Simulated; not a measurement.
# Nb4Zr2, r2SCAN: a self-consistent calculation at fixed positions

Program: an electronic-structure code (development build), plane waves with its own PAW datasets. The cell is a known structure type with other elements put in, then strained and with its atoms displaced. It was generated, and needn't be a real material.

## Input

Lengths are in Å, energies in eV and positions fractional. Keys for the starting density, mixing and convergence are left out.

```yaml
crystal:
  lattice:
    - [-0.035105, 3.930157, 3.897744]
    - [3.878267, 0.041052, 3.821587]
    - [3.917401, 3.893135, 0.001918]
  atoms:
    - { symbol: Nb, position: [0.615655, 0.628237, 0.630261] }
    - { symbol: Nb, position: [0.128661, 0.630219, 0.612878] }
    - { symbol: Nb, position: [0.624001, 0.63056, 0.11797] }
    - { symbol: Nb, position: [0.633403, 0.120898, 0.62439] }
    - { symbol: Zr, position: [0.994087, 0.003718, 0.994894] }
    - { symbol: Zr, position: [0.249719, 0.255504, 0.249197] }
kpoints:
  mp_grid: { grid: [4, 4, 4], shift: [0.5, 0.0, 0.0] }
magnetization:
  spin_polarized: false
scf:
  occupations: { method: methfessel_paxton, width: 0.0333 }
  lower_state_search: "off"
hamiltonian:
  pseudopotentials: { kind: paw }
  xc: r2scan
basis:
  ecutwfc: 500
```

## Result

- Free energy: -26644.1756 eV per cell, -4440.6959 eV per atom (its zero depends on the PAW datasets)
- Energy extrapolated to zero smearing: -26644.1755 eV per cell
- Valence electrons: 76
- k-points at the start of the run: 32
- Spin: not polarised

Electrons near each atom are the smooth valence density's integral over a sphere (radii in Å: Nb 1.40, Zr 1.40). The spheres may overlap, only waves up to 11 Å⁻¹ are summed, and the values aren't ionic charges.

| Atom | Electrons |
|---|---|
| Nb 1 | 11.62 |
| Nb 2 | 11.58 |
| Nb 3 | 11.62 |
| Nb 4 | 11.65 |
| Zr 5 | 9.94 |
| Zr 6 | 9.94 |

Long-wave Fourier components of the smooth valence density, as its integral over the cell times exp(-iG·r), in electrons:

| h k l | d, Å | Re | Im |
|---|---|---|---|
| 1 0 0 | 4.547 | -5.25 | 5.09 |
| 1 1 1 | 4.493 | -4.73 | -4.66 |
| 0 0 1 | 4.489 | -4.96 | 5.24 |
| 0 1 0 | 4.429 | -4.48 | 5.53 |
| 0 1 1 | 3.915 | -0.43 | 0.33 |
| 1 0 1 | 3.890 | -1.13 | 0.46 |
| 1 1 0 | 3.858 | 0.80 | 0.34 |
| 1 0 -1 | 2.774 | 10.6 | 1.07 |
| 2 1 1 | 2.767 | 10.6 | -0.40 |
| 1 1 2 | 2.761 | 10.5 | 0.56 |
| 1 -1 0 | 2.758 | 10.5 | 1.67 |
| 1 2 1 | 2.722 | 10.3 | -0.32 |
| 0 1 -1 | 2.712 | 10.3 | -0.72 |
| 1 -1 -1 | 2.372 | 12.0 | 10.5 |

This state isn't known to be the ground state.
